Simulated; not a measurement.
# TbVIn5, r2SCAN: a self-consistent calculation at fixed positions

Program: an electronic-structure code (development build), plane waves with its own PAW datasets. The cell is a known structure type with other elements put in, at an estimated volume. It was generated, and needn't be a real material.

## Input

Lengths are in Å, energies in eV and positions fractional. Keys for the starting density, mixing and convergence are left out.

```yaml
crystal:
  lattice:
    - [4.60717751, 0.0, 0.0]
    - [0.0, 4.60717751, 0.0]
    - [0.0, 0.0, 7.4486042]
  atoms:
    - { symbol: Tb, position: [0.0, 0.0, 0.0], spin: 6.0 }
    - { symbol: V, position: [0.0, 0.0, 0.5], spin: -2.0 }
    - { symbol: In, position: [0.5, 0.5, 0.0], spin: 0.0 }
    - { symbol: In, position: [0.0, 0.5, 0.3019], spin: 0.0 }
    - { symbol: In, position: [0.5, 0.0, 0.3019], spin: 0.0 }
    - { symbol: In, position: [0.0, 0.5, 0.6981], spin: 0.0 }
    - { symbol: In, position: [0.5, 0.0, 0.6981], spin: 0.0 }
kpoints:
  mp_grid: { grid: [4, 4, 3], shift: [0.0, 0.0, 0.0] }
magnetization:
  spin_polarized: true
scf:
  occupations: { method: fermi_dirac }
hamiltonian:
  pseudopotentials: { kind: paw }
  xc: r2scan
basis:
  ecutwfc: 500
```

## Result

- Free energy: -40935.0108 eV per cell, -5847.8587 eV per atom (its zero depends on the PAW datasets)
- Energy extrapolated to zero smearing: -40934.9464 eV per cell
- Valence electrons: 97
- k-points at the start of the run: 12
- Spin: collinear
- Total spin moment of the cell: about 3.2 μB

Electrons near each atom are the smooth valence density's integral over a sphere (radii in Å: Tb 1.40, V 1.40, In 1.40). The spheres may overlap, only waves up to 11 Å⁻¹ are summed, and the values aren't ionic charges. The spin moments are the program's own, from other spheres that don't overlap.

| Atom | Electrons | Spin moment, μB |
|---|---|---|
| Tb 1 | 16.76 | 6.02 |
| V 2 | 12.22 | -2.36 |
| In 3 | 11.52 | -0.06 |
| In 4 | 11.58 | 0.00 |
| In 5 | 11.58 | 0.00 |
| In 6 | 11.58 | 0.00 |
| In 7 | 11.58 | 0.00 |

Long-wave Fourier components of the smooth valence density, as its integral over the cell times exp(-iG·r), in electrons:

| h k l | d, Å | Re | Im |
|---|---|---|---|
| 0 0 1 | 7.449 | 1.88 | 0.00 |
| 0 1 0 | 4.607 | 15.5 | 0.00 |
| 1 0 0 | 4.607 | 15.5 | 0.00 |
| 0 1 1 | 3.918 | -5.40 | 0.00 |
| 0 1 -1 | 3.918 | -5.40 | 0.00 |
| 1 0 1 | 3.918 | -5.40 | 0.00 |
| 1 0 -1 | 3.918 | -5.40 | 0.00 |
| 0 0 2 | 3.724 | 3.50 | 0.00 |
| 1 1 0 | 3.258 | -3.30 | 0.00 |
| 1 -1 0 | 3.258 | -3.30 | 0.00 |
| 1 1 1 | 2.985 | 20.2 | 0.00 |
| 1 1 -1 | 2.985 | 20.2 | 0.00 |
| 1 -1 1 | 2.985 | 20.2 | 0.00 |
| 1 -1 -1 | 2.985 | 20.2 | 0.00 |

This state isn't known to be the ground state. An open f shell has many self-consistent states, and a run often ends in a higher one.
